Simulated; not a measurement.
# KClO4, PBE0: a self-consistent calculation at fixed positions

Program: an electronic-structure code (development build), plane waves with its own PAW datasets. The cell is a known structure type with other elements put in, then strained and with its atoms displaced. It was generated, and needn't be a real material.

## Input

Lengths are in Å, energies in eV and positions fractional. Keys for the starting density, mixing and convergence are left out.

```yaml
crystal:
  lattice:
    - [-0.039643, 3.614054, 3.452232]
    - [3.804376, -0.290911, 3.703501]
    - [3.602559, 3.663506, -0.089095]
  atoms:
    - { symbol: K, position: [0.479448, 0.497468, 0.523598] }
    - { symbol: Cl, position: [0.992158, 0.025879, 0.960343] }
    - { symbol: O, position: [0.108487, 0.119119, 0.122201] }
    - { symbol: O, position: [0.59813, 0.121199, 0.154781] }
    - { symbol: O, position: [0.122693, 0.109032, 0.605653] }
    - { symbol: O, position: [0.124702, 0.615773, 0.133365] }
kpoints:
  mp_grid: { grid: [3, 2, 3], shift: [0, 0, 0] }
magnetization:
  spin_polarized: false
scf:
  occupations: { method: fermi_dirac }
hamiltonian:
  pseudopotentials: { kind: paw }
  xc: pbe0
basis:
  ecutwfc: 420
```

## Result

The hybrid ran on the mesh above. Its free energy and density were then corrected to a 4×4×4 mesh, by adding the change that a PBE run showed between the two meshes.

- Free energy: -4877.8860 eV per cell, -812.9810 eV per atom (its zero depends on the PAW datasets)
- Valence electrons: 40
- k-points at the start of the run: 10
- Spin: not polarised

Electrons near each atom are the smooth valence density's integral over a sphere (radii in Å: K 1.40, Cl 1.28, O 0.95). The spheres may overlap, only waves up to 11 Å⁻¹ are summed, and the values aren't ionic charges.

| Atom | Electrons |
|---|---|
| K 1 | 7.79 |
| Cl 2 | 8.20 |
| O 3 | 5.75 |
| O 4 | 5.59 |
| O 5 | 5.78 |
| O 6 | 5.42 |

Long-wave Fourier components of the smooth valence density, as its integral over the cell times exp(-iG·r), in electrons:

| h k l | d, Å | Re | Im |
|---|---|---|---|
| 0 1 0 | 4.567 | 5.71 | -7.87 |
| 0 0 1 | 4.252 | 4.10 | -6.64 |
| 1 0 0 | 4.170 | 5.15 | -8.09 |
| 1 1 1 | 4.119 | 4.82 | 8.13 |
| 1 0 1 | 3.767 | 9.65 | 0.90 |
| 0 1 1 | 3.715 | 8.23 | -0.54 |
| 1 1 0 | 3.609 | 9.65 | 0.52 |
| 0 1 -1 | 2.731 | 6.69 | 0.24 |
| 1 -1 0 | 2.730 | 6.97 | 0.63 |
| 1 2 1 | 2.642 | 6.62 | 0.40 |
| 1 1 2 | 2.568 | 6.35 | -2.69 |
| 1 0 -1 | 2.539 | 6.25 | 0.24 |
| 2 1 1 | 2.496 | 6.17 | 0.28 |
| 1 -1 1 | 2.371 | -6.75 | 6.78 |

This state isn't known to be the ground state.
